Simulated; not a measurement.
# Sn2Mo6, PBEsol: a self-consistent calculation at fixed positions

Program: an electronic-structure code (development build), plane waves with its own PAW datasets. The cell is a known structure type with other elements put in, then strained and with its atoms displaced. It was generated, and needn't be a real material.

## Input

Lengths are in Å, energies in eV and positions fractional. Keys for the starting density, mixing and convergence are left out.

```yaml
crystal:
  lattice:
    - [5.063115, 0.099813, -0.065783]
    - [0.099813, 5.095162, -0.006805]
    - [-0.065783, -0.006805, 5.098968]
  atoms:
    - { symbol: Sn, position: [0.003858, 0.00044, 0.006404] }
    - { symbol: Sn, position: [0.494709, 0.483212, 0.498171] }
    - { symbol: Mo, position: [0.25464, 0.99816, 0.500141] }
    - { symbol: Mo, position: [0.497239, 0.751579, 0.982479] }
    - { symbol: Mo, position: [0.750083, 0.995508, 0.502412] }
    - { symbol: Mo, position: [0.504816, 0.254229, 0.994621] }
    - { symbol: Mo, position: [0.996967, 0.497648, 0.751733] }
    - { symbol: Mo, position: [0.00324, 0.496799, 0.246062] }
kpoints:
  mp_grid: { grid: [4, 4, 4], shift: [0.0, 0.0, 0.5] }
magnetization:
  spin_polarized: false
scf:
  occupations: { method: fermi_dirac }
  lower_state_search: "off"
hamiltonian:
  pseudopotentials: { kind: paw }
  xc: pbesol
basis:
  ecutwfc: 420
```

## Result

- Free energy: -41284.0554 eV per cell, -5160.5069 eV per atom (its zero depends on the PAW datasets)
- Energy extrapolated to zero smearing: -41283.9720 eV per cell
- Valence electrons: 112
- k-points at the start of the run: 32
- Spin: not polarised

Electrons near each atom are the smooth valence density's integral over a sphere (radii in Å: Sn 1.40, Mo 1.40). The spheres may overlap, only waves up to 11 Å⁻¹ are summed, and the values aren't ionic charges.

| Atom | Electrons |
|---|---|
| Sn 1 | 12.74 |
| Sn 2 | 12.75 |
| Mo 3 | 12.84 |
| Mo 4 | 12.81 |
| Mo 5 | 12.82 |
| Mo 6 | 12.84 |
| Mo 7 | 12.80 |
| Mo 8 | 12.81 |

Long-wave Fourier components of the smooth valence density, as its integral over the cell times exp(-iG·r), in electrons:

| h k l | d, Å | Re | Im |
|---|---|---|---|
| 0 0 1 | 5.098 | 0.32 | 1.22 |
| 0 1 0 | 5.092 | -0.11 | -1.17 |
| 1 0 0 | 5.059 | -0.33 | -0.52 |
| 1 1 0 | 3.662 | 0.59 | 0.73 |
| 1 0 -1 | 3.638 | 1.65 | 1.81 |
| 0 1 -1 | 3.606 | 0.73 | 0.67 |
| 0 1 1 | 3.599 | -0.80 | 0.43 |
| 1 0 1 | 3.545 | 0.68 | -1.38 |
| 1 -1 0 | 3.521 | 0.17 | -0.55 |
| 1 1 -1 | 3.002 | -0.10 | -0.92 |
| 1 1 1 | 2.946 | 1.37 | -1.70 |
| 1 -1 -1 | 2.920 | -0.04 | 0.81 |
| 1 -1 1 | 2.874 | -0.74 | -0.08 |
| 0 0 2 | 2.549 | 26.6 | 1.05 |

This state isn't known to be the ground state.
